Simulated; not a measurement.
# Cu4Y2, r2SCAN: a self-consistent calculation at fixed positions

Program: an electronic-structure code (development build), plane waves with its own PAW datasets. The cell is a known structure type with other elements put in, then strained and with its atoms displaced. It was generated, and needn't be a real material.

## Input

Lengths are in Å, energies in eV and positions fractional. Keys for the starting density, mixing and convergence are left out.

```yaml
crystal:
  lattice:
    - [0.011336, 3.7314, 3.710789]
    - [3.74838, 0.013368, 3.708757]
    - [3.724153, 3.705141, 0.037595]
  atoms:
    - { symbol: Cu, position: [0.641728, 0.667746, 0.627791] }
    - { symbol: Cu, position: [0.165883, 0.646869, 0.636589] }
    - { symbol: Cu, position: [0.61132, 0.714741, 0.090632] }
    - { symbol: Cu, position: [0.642824, 0.105061, 0.606163] }
    - { symbol: "Y", position: [0.998964, 0.96908, 0.048533] }
    - { symbol: "Y", position: [0.200791, 0.235791, 0.322957] }
kpoints:
  mp_grid: { grid: [4, 4, 4], shift: [0.0, 0.5, 0.5] }
magnetization:
  spin_polarized: false
scf:
  occupations: { method: cold, width: 0.089 }
  lower_state_search: "off"
hamiltonian:
  pseudopotentials: { kind: paw }
  xc: r2scan
basis:
  ecutwfc: 500
```

## Result

- Free energy: -34244.1558 eV per cell, -5707.3593 eV per atom (its zero depends on the PAW datasets)
- Energy extrapolated to zero smearing: -34244.1519 eV per cell
- Valence electrons: 98
- k-points at the start of the run: 32
- Spin: not polarised

Electrons near each atom are the smooth valence density's integral over a sphere (radii in Å: Cu 1.40, Y 1.40). The spheres may overlap, only waves up to 11 Å⁻¹ are summed, and the values aren't ionic charges.

| Atom | Electrons |
|---|---|
| Cu 1 | 18.71 |
| Cu 2 | 18.63 |
| Cu 3 | 18.68 |
| Cu 4 | 18.75 |
| Y 5 | 8.97 |
| Y 6 | 8.96 |

Long-wave Fourier components of the smooth valence density, as its integral over the cell times exp(-iG·r), in electrons:

| h k l | d, Å | Re | Im |
|---|---|---|---|
| 1 1 1 | 4.309 | -17.2 | -13.7 |
| 1 0 0 | 4.292 | -15.6 | 15.3 |
| 0 1 0 | 4.288 | -0.89 | 27.8 |
| 0 0 1 | 4.251 | -17.7 | 17.0 |
| 0 1 1 | 3.731 | -5.83 | 1.19 |
| 1 0 1 | 3.711 | -1.61 | -2.40 |
| 1 1 0 | 3.691 | -6.82 | 0.43 |
| 1 2 1 | 2.636 | 5.27 | -12.4 |
| 1 -1 0 | 2.636 | 6.10 | 15.4 |
| 2 1 1 | 2.631 | 13.6 | 14.1 |
| 1 1 2 | 2.626 | 6.54 | -1.49 |
| 1 0 -1 | 2.611 | 7.18 | 4.28 |
| 0 1 -1 | 2.603 | 11.0 | 9.55 |
| 1 2 2 | 2.252 | 15.5 | -21.1 |

This state isn't known to be the ground state.
